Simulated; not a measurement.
# Ca2Mn3O4Cl2, a composed functional: a self-consistent calculation at fixed positions

Program: an electronic-structure code (development build), plane waves with its own PAW datasets. The cell is a known structure type with other elements put in, at an estimated volume. It was generated, and needn't be a real material.

## Input

Lengths are in Å, energies in eV and positions fractional. Keys for the starting density, mixing and convergence are left out.

```yaml
crystal:
  lattice:
    - [0.0, 5.34590558, 0.0]
    - [5.34590558, 0.0, 0.0]
    - [2.67295279, 2.67295279, -6.68989097]
  atoms:
    - { symbol: Ca, position: [0.36, 0.36, 0.28] }
    - { symbol: Ca, position: [0.64, 0.64, 0.72] }
    - { symbol: Mn, position: [0.5, 0.0, 0.0] }
    - { symbol: Mn, position: [0.0, 0.5, 0.0] }
    - { symbol: Mn, position: [0.0, 0.0, 0.0] }
    - { symbol: O, position: [0.25, 0.25, 0.0] }
    - { symbol: O, position: [0.25, 0.75, 0.0] }
    - { symbol: O, position: [0.75, 0.75, 0.0] }
    - { symbol: O, position: [0.75, 0.25, 0.0] }
    - { symbol: Cl, position: [0.75, 0.25, 0.5] }
    - { symbol: Cl, position: [0.25, 0.75, 0.5] }
kpoints:
  mp_grid: { grid: [4, 4, 3], shift: [0.5, 0.5, 0.0] }
magnetization:
  spin_polarized: false
scf:
  occupations: { method: fermi_dirac }
  lower_state_search: "off"
hamiltonian:
  pseudopotentials: { kind: paw }
  xc: { exchange: { rpbe: 0.4, slater: 0.6 }, correlation: pbe }
basis:
  ecutwfc: 420
```

## Result

- Free energy: -19436.8050 eV per cell, -1766.9823 eV per atom (its zero depends on the PAW datasets)
- Energy extrapolated to zero smearing: -19436.5351 eV per cell
- Valence electrons: 103
- k-points at the start of the run: 16
- Spin: not polarised

Electrons near each atom are the smooth valence density's integral over a sphere (radii in Å: Ca 1.40, Mn 1.40, O 0.95, Cl 1.28). The spheres may overlap, only waves up to 11 Å⁻¹ are summed, and the values aren't ionic charges.

| Atom | Electrons |
|---|---|
| Ca 1 | 8.30 |
| Ca 2 | 8.30 |
| Mn 3 | 15.50 |
| Mn 4 | 15.50 |
| Mn 5 | 15.53 |
| O 6 | 5.72 |
| O 7 | 5.72 |
| O 8 | 5.72 |
| O 9 | 5.72 |
| Cl 10 | 6.15 |
| Cl 11 | 6.15 |

Long-wave Fourier components of the smooth valence density, as its integral over the cell times exp(-iG·r), in electrons:

| h k l | d, Å | Re | Im |
|---|---|---|---|
| 0 0 1 | 6.690 | 48.4 | 0.00 |
| 0 1 0 | 4.964 | 3.17 | 0.00 |
| 0 1 1 | 4.964 | 3.17 | 0.00 |
| 1 0 0 | 4.964 | 3.17 | 0.00 |
| 1 0 1 | 4.964 | 3.17 | 0.00 |
| 1 1 1 | 3.780 | -7.80 | 0.00 |
| 1 -1 0 | 3.780 | -7.80 | 0.00 |
| 0 1 -1 | 3.425 | 21.8 | 0.00 |
| 1 0 -1 | 3.425 | 21.8 | 0.00 |
| 0 1 2 | 3.425 | 21.8 | 0.00 |
| 1 0 2 | 3.425 | 21.8 | 0.00 |
| 0 0 2 | 3.345 | 48.2 | 0.00 |
| 1 1 0 | 3.291 | -5.17 | 0.00 |
| 1 -1 1 | 3.291 | -5.17 | 0.00 |

This state isn't known to be the ground state.
